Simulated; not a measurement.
# AlAg2, r2SCAN: a self-consistent calculation at fixed positions

Program: an electronic-structure code (development build), plane waves with its own PAW datasets. The cell is a crystal's, with a point defect. It was generated, and needn't be a real material.

## Input

Lengths are in Å, energies in eV and positions fractional. Keys for the starting density, mixing and convergence are left out.

```yaml
crystal:
  lattice:
    - [0.011831, 3.113974, 3.040246]
    - [3.03354, 0.019991, 3.032086]
    - [3.066916, 3.13919, -0.013384]
  atoms:
    - { symbol: Al, position: [0.215744, 0.305993, 0.235739] }
    - { symbol: Ag, position: [0.506314, 0.513423, 0.497975] }
    - { symbol: Ag, position: [0.990322, 0.98747, 0.030754] }
kpoints:
  mp_grid: { grid: [5, 5, 5], shift: [0.0, 0.0, 0.5] }
magnetization:
  spin_polarized: false
scf:
  occupations: { method: gaussian, width: 0.0265 }
  lower_state_search: "off"
hamiltonian:
  pseudopotentials: { kind: paw }
  xc: r2scan
basis:
  ecutwfc: 500
```

## Result

- Free energy: -15747.6479 eV per cell, -5249.2160 eV per atom (its zero depends on the PAW datasets)
- Energy extrapolated to zero smearing: -15747.6477 eV per cell
- Valence electrons: 41
- k-points at the start of the run: 63
- Spin: not polarised

Electrons near each atom are the smooth valence density's integral over a sphere (radii in Å: Al 1.40, Ag 1.40). The spheres may overlap, only waves up to 11 Å⁻¹ are summed, and the values aren't ionic charges.

| Atom | Electrons |
|---|---|
| Al 1 | 2.24 |
| Ag 2 | 18.15 |
| Ag 3 | 18.16 |

Long-wave Fourier components of the smooth valence density, as its integral over the cell times exp(-iG·r), in electrons:

| h k l | d, Å | Re | Im |
|---|---|---|---|
| 0 0 1 | 3.570 | -0.18 | -3.72 |
| 1 1 1 | 3.549 | 0.10 | 1.64 |
| 1 0 0 | 3.531 | 0.17 | 0.62 |
| 0 1 0 | 3.518 | -0.30 | 1.55 |
| 1 0 1 | 3.116 | 25.2 | -2.29 |
| 0 1 1 | 3.044 | 24.8 | -2.20 |
| 1 1 0 | 3.043 | 24.7 | 0.29 |
| 1 1 2 | 2.194 | 18.4 | -3.22 |
| 0 1 -1 | 2.179 | 18.1 | 1.63 |
| 2 1 1 | 2.175 | 18.4 | -1.34 |
| 1 -1 0 | 2.162 | 18.3 | 0.20 |
| 1 0 -1 | 2.160 | 18.0 | 1.82 |
| 1 2 1 | 2.144 | 18.0 | -1.51 |
| 1 0 2 | 1.881 | -0.39 | -2.54 |

This state isn't known to be the ground state.
